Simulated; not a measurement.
# P15, r2SCAN: a self-consistent calculation at fixed positions

Program: an electronic-structure code (development build), plane waves with its own PAW datasets. The cell is a known structure type with other elements put in, at an estimated volume. It was generated, and needn't be a real material.

## Input

Lengths are in Å, energies in eV and positions fractional. Keys for the starting density, mixing and convergence are left out.

```yaml
crystal:
  lattice:
    - [3.904102, 2.254036, 5.618445]
    - [-3.904102, 2.254036, 5.618445]
    - [0.0, -4.508072, 5.618445]
  atoms:
    - { symbol: P, position: [0.5, 0.5, 0.5] }
    - { symbol: P, position: [0.8039, 0.3161, 0.8039] }
    - { symbol: P, position: [0.8039, 0.8039, 0.3161] }
    - { symbol: P, position: [0.3161, 0.8039, 0.8039] }
    - { symbol: P, position: [0.1961, 0.6839, 0.1961] }
    - { symbol: P, position: [0.6839, 0.1961, 0.1961] }
    - { symbol: P, position: [0.1961, 0.1961, 0.6839] }
    - { symbol: P, position: [0.006, 0.3295, 0.006] }
    - { symbol: P, position: [0.006, 0.006, 0.3295] }
    - { symbol: P, position: [0.3295, 0.006, 0.006] }
    - { symbol: P, position: [0.994, 0.6705, 0.994] }
    - { symbol: P, position: [0.6705, 0.994, 0.994] }
    - { symbol: P, position: [0.994, 0.994, 0.6705] }
    - { symbol: P, position: [0.6192, 0.6192, 0.6192] }
    - { symbol: P, position: [0.3808, 0.3808, 0.3808] }
kpoints:
  mp_grid: { grid: [3, 3, 3], shift: [0.5, 0.5, 0.5] }
magnetization:
  spin_polarized: false
scf:
  occupations: { method: fermi_dirac }
  lower_state_search: "off"
hamiltonian:
  pseudopotentials: { kind: paw }
  xc: r2scan
basis:
  ecutwfc: 500
```

## Result

- Free energy: -11372.1800 eV per cell, -758.1453 eV per atom (its zero depends on the PAW datasets)
- Energy extrapolated to zero smearing: -11372.0783 eV per cell
- Valence electrons: 75
- k-points at the start of the run: 6
- Spin: not polarised

Electrons near each atom are the smooth valence density's integral over a sphere (radii in Å: P 1.39). The spheres may overlap, only waves up to 11 Å⁻¹ are summed, and the values aren't ionic charges.

| Atom | Electrons |
|---|---|
| P 1 | 4.98 |
| P 2 | 4.68 |
| P 3 | 4.68 |
| P 4 | 4.68 |
| P 5 | 4.68 |
| P 6 | 4.68 |
| P 7 | 4.68 |
| P 8 | 4.50 |
| P 9 | 4.50 |
| P 10 | 4.50 |
| P 11 | 4.50 |
| P 12 | 4.50 |
| P 13 | 4.50 |
| P 14 | 5.13 |
| P 15 | 5.13 |

Long-wave Fourier components of the smooth valence density, as its integral over the cell times exp(-iG·r), in electrons:

| h k l | d, Å | Re | Im |
|---|---|---|---|
| 0 0 1 | 6.276 | 4.21 | 0.00 |
| 1 0 0 | 6.276 | 4.21 | 0.00 |
| 0 1 0 | 6.276 | 4.21 | 0.00 |
| 1 1 1 | 5.618 | 8.30 | 0.00 |
| 1 0 1 | 5.274 | 8.69 | 0.00 |
| 0 1 1 | 5.274 | 8.69 | 0.00 |
| 1 1 0 | 5.274 | 8.69 | 0.00 |
| 1 -1 0 | 3.904 | 3.20 | 0.00 |
| 0 1 -1 | 3.904 | 3.20 | 0.00 |
| 1 0 -1 | 3.904 | 3.20 | 0.00 |
| 2 1 1 | 3.576 | -10.8 | 0.00 |
| 1 1 2 | 3.576 | -10.8 | 0.00 |
| 1 2 1 | 3.576 | -10.8 | 0.00 |
| 1 -1 1 | 3.315 | -15.2 | 0.00 |

This state isn't known to be the ground state.
